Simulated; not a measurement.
# Sn4Cr2, PBE: a self-consistent calculation at fixed positions

Program: an electronic-structure code (development build), plane waves with its own PAW datasets. The cell is a known structure type with other elements put in, at an estimated volume. It was generated, and needn't be a real material.

## Input

Lengths are in Å, energies in eV and positions fractional. Keys for the starting density, mixing and convergence are left out.

```yaml
crystal:
  lattice:
    - [-3.23104, 3.23104, 2.770115]
    - [3.23104, -3.23104, 2.770115]
    - [3.23104, 3.23104, -2.770115]
  atoms:
    - { symbol: Sn, position: [0.658, 0.158, 0.816] }
    - { symbol: Sn, position: [0.158, 0.342, 0.5] }
    - { symbol: Sn, position: [0.342, 0.842, 0.184] }
    - { symbol: Sn, position: [0.842, 0.658, 0.5] }
    - { symbol: Cr, position: [0.25, 0.25, 0.0] }
    - { symbol: Cr, position: [0.75, 0.75, 0.0] }
kpoints:
  mp_grid: { grid: [4, 4, 4], shift: [0.0, 0.0, 0.0] }
magnetization:
  spin_polarized: false
scf:
  occupations: { method: fermi_dirac }
  lower_state_search: "off"
hamiltonian:
  pseudopotentials: { kind: paw }
  xc: pbe
basis:
  ecutwfc: 420
```

## Result

- Free energy: -30851.1746 eV per cell, -5141.8624 eV per atom (its zero depends on the PAW datasets)
- Energy extrapolated to zero smearing: -30851.0805 eV per cell
- Valence electrons: 84
- k-points at the start of the run: 13
- Spin: not polarised

Electrons near each atom are the smooth valence density's integral over a sphere (radii in Å: Sn 1.40, Cr 1.40). The spheres may overlap, only waves up to 11 Å⁻¹ are summed, and the values aren't ionic charges.

| Atom | Electrons |
|---|---|
| Sn 1 | 12.35 |
| Sn 2 | 12.35 |
| Sn 3 | 12.35 |
| Sn 4 | 12.35 |
| Cr 5 | 13.41 |
| Cr 6 | 13.41 |

Long-wave Fourier components of the smooth valence density, as the integral over the cell of the density times exp(-iG·r), in electrons:

| h k l | d, Å | Re | Im |
|---|---|---|---|
| 0 0 1 | 4.569 | 10.4 | 0.00 |
| 1 -1 0 | 4.569 | 10.4 | 0.00 |
| 1 -1 1 | 3.231 | 5.80 | 0.00 |
| 1 -1 -1 | 3.231 | 5.80 | 0.00 |
| 1 1 -1 | 2.770 | 12.6 | 0.00 |
| 0 1 1 | 2.562 | 21.5 | 0.00 |
| 0 1 -2 | 2.562 | -21.5 | 0.00 |
| 1 0 1 | 2.562 | -21.5 | 0.00 |
| 1 0 -2 | 2.562 | 21.5 | 0.00 |
| 1 -2 0 | 2.562 | -21.5 | 0.00 |
| 1 -2 1 | 2.562 | 21.5 | 0.00 |
| 2 -1 0 | 2.562 | 21.5 | 0.00 |
| 2 -1 -1 | 2.562 | -21.5 | 0.00 |
| 0 2 -1 | 2.369 | -23.2 | 0.00 |

This state isn't known to be the ground state. Spin polarisation was switched off, and a magnetic state may lie much lower.
